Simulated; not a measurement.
# Se4Cu6K2, r2SCAN: a self-consistent calculation at fixed positions

Program: an electronic-structure code (development build), plane waves with its own PAW datasets. The cell is strained, with displaced atoms. It was generated, and needn't be a real material.

## Input

Lengths are in Å, energies in eV and positions fractional. Keys for the starting density, mixing and convergence are left out.

```yaml
crystal:
  lattice:
    - [0.07037, 4.040274, 0.015071]
    - [7.992815, -1.886996, 0.191648]
    - [3.178905, 0.027665, -7.545517]
  atoms:
    - { symbol: Se, position: [0.226659, 0.421609, 0.306559] }
    - { symbol: Se, position: [0.795752, 0.594114, 0.690788] }
    - { symbol: Se, position: [0.529199, 0.045561, 0.752672] }
    - { symbol: Se, position: [0.474727, 0.962219, 0.237091] }
    - { symbol: Cu, position: [0.05567, 0.125624, 0.600698] }
    - { symbol: Cu, position: [0.929247, 0.869801, 0.409059] }
    - { symbol: Cu, position: [0.325911, 0.61092, 0.44539] }
    - { symbol: Cu, position: [0.684235, 0.376962, 0.542178] }
    - { symbol: Cu, position: [0.406795, 0.829381, 0.624845] }
    - { symbol: Cu, position: [0.577672, 0.162339, 0.379808] }
    - { symbol: K, position: [0.137377, 0.27679, 0.948821] }
    - { symbol: K, position: [0.867761, 0.727767, 0.040354] }
kpoints:
  mp_grid: { grid: [5, 3, 3], shift: [0.0, 0.0, 0.0] }
magnetization:
  spin_polarized: false
scf:
  occupations: { method: fermi_dirac }
  lower_state_search: "off"
hamiltonian:
  pseudopotentials: { kind: paw }
  xc: r2scan
total_charge: 1
basis:
  ecutwfc: 500
```

## Result

- Free energy: -64799.7182 eV per cell, -5399.9765 eV per atom (its zero depends on the PAW datasets)
- Energy extrapolated to zero smearing: -64799.6575 eV per cell
- Valence electrons: 195
- k-points at the start of the run: 23
- Spin: not polarised

Electrons near each atom are the smooth valence density's integral over a sphere (radii in Å: Se 1.40, Cu 1.40, K 1.40). The spheres may overlap, only waves up to 11 Å⁻¹ are summed, and the values aren't ionic charges.

| Atom | Electrons |
|---|---|
| Se 1 | 15.10 |
| Se 2 | 15.02 |
| Se 3 | 15.20 |
| Se 4 | 15.13 |
| Cu 5 | 18.59 |
| Cu 6 | 18.53 |
| Cu 7 | 18.55 |
| Cu 8 | 18.49 |
| Cu 9 | 18.49 |
| Cu 10 | 18.48 |
| K 11 | 7.79 |
| K 12 | 7.81 |

Long-wave Fourier components of the smooth valence density, as its integral over the cell times exp(-iG·r), in electrons:

| h k l | d, Å | Re | Im |
|---|---|---|---|
| 0 0 1 | 7.622 | -84.3 | 0.41 |
| 0 1 0 | 7.472 | 17.2 | 0.41 |
| 0 1 1 | 6.697 | -2.03 | 2.53 |
| 0 1 -1 | 4.567 | 2.01 | -1.77 |
| 0 1 2 | 4.045 | -10.8 | -4.70 |
| 0 2 1 | 3.978 | 16.6 | -3.64 |
| 1 0 0 | 3.932 | -23.1 | 0.30 |
| 1 -1 0 | 3.866 | -16.8 | 0.49 |
| 0 0 2 | 3.811 | 5.20 | 0.10 |
| 0 2 0 | 3.736 | 7.80 | -2.47 |
| 1 0 1 | 3.631 | -1.45 | 2.36 |
| 1 -1 -1 | 3.596 | -4.75 | 0.54 |
| 1 0 -1 | 3.373 | 25.9 | -5.22 |
| 0 2 2 | 3.349 | -34.4 | 5.69 |

This state isn't known to be the ground state.
